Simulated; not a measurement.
# C2H6, BLYP: a self-consistent calculation at fixed positions

Program: an electronic-structure code (development build), plane waves with its own PAW datasets. The system is an isolated atom, molecule or cluster in a periodic box.

## Input

Lengths are in Å, energies in eV and positions fractional. Keys for the starting density, mixing and convergence are left out.

```yaml
crystal:
  lattice:
    - [11.039491, 0.0, 0.0]
    - [0.0, 11.80651, 0.0]
    - [0.0, 0.0, 11.871091]
  atoms:
    - { symbol: C, position: [0.484345815, 0.444400475, 0.532309066] }
    - { symbol: C, position: [0.507796233, 0.542482951, 0.45108638] }
    - { symbol: H, position: [0.573045077, 0.394598867, 0.535676178] }
    - { symbol: H, position: [0.481307335, 0.474226969, 0.615648998] }
    - { symbol: H, position: [0.41330399, 0.386453357, 0.513906582] }
    - { symbol: H, position: [0.58669601, 0.52874087, 0.406287441] }
    - { symbol: H, position: [0.504149695, 0.613546643, 0.488314178] }
    - { symbol: H, position: [0.429497228, 0.531597064, 0.384351002] }
kpoints:
  mp_grid: { grid: [1, 1, 1], shift: [0.0, 0.0, 0.0] }
magnetization:
  spin_polarized: false
scf:
  occupations: { method: fixed }
  lower_state_search: "off"
hamiltonian:
  pseudopotentials: { kind: paw }
  xc: blyp
basis:
  ecutwfc: 420
```

## Result

- Free energy: -599.8127 eV per cell, -74.9766 eV per atom (its zero depends on the PAW datasets)
- Valence electrons: 14
- k-points at the start of the run: 1
- Spin: not polarised

Electrons near each atom are the smooth valence density's integral over a sphere (radii in Å: C 1.06, H 0.66). The spheres may overlap, only waves up to 11 Å⁻¹ are summed, and the values aren't ionic charges.

| Atom | Electrons |
|---|---|
| C 1 | 4.64 |
| C 2 | 4.75 |
| H 3 | 0.83 |
| H 4 | 0.94 |
| H 5 | 0.91 |
| H 6 | 0.96 |
| H 7 | 1.08 |
| H 8 | 0.79 |

Long-wave Fourier components of the smooth valence density, as its integral over the cell times exp(-iG·r), in electrons:

| h k l | d, Å | Re | Im |
|---|---|---|---|
| 0 0 1 | 11.871 | -12.6 | -0.70 |
| 0 1 0 | 11.806 | -12.5 | -0.69 |
| 1 0 0 | 11.040 | -13.0 | -0.27 |
| 0 1 1 | 8.371 | 12.3 | 1.43 |
| 0 1 -1 | 8.371 | 10.0 | 0.00 |
| 1 0 1 | 8.084 | 11.9 | 0.81 |
| 1 0 -1 | 8.084 | 11.6 | -0.37 |
| 1 1 0 | 8.064 | 11.3 | 0.79 |
| 1 -1 0 | 8.064 | 11.9 | -0.34 |
| 1 1 1 | 6.670 | -11.4 | -1.37 |
| 1 1 -1 | 6.670 | -8.96 | -0.15 |
| 1 -1 1 | 6.670 | -9.79 | -0.20 |
| 1 -1 -1 | 6.670 | -11.6 | 1.01 |
| 0 0 2 | 5.936 | 9.19 | 1.05 |

This state isn't known to be the ground state.
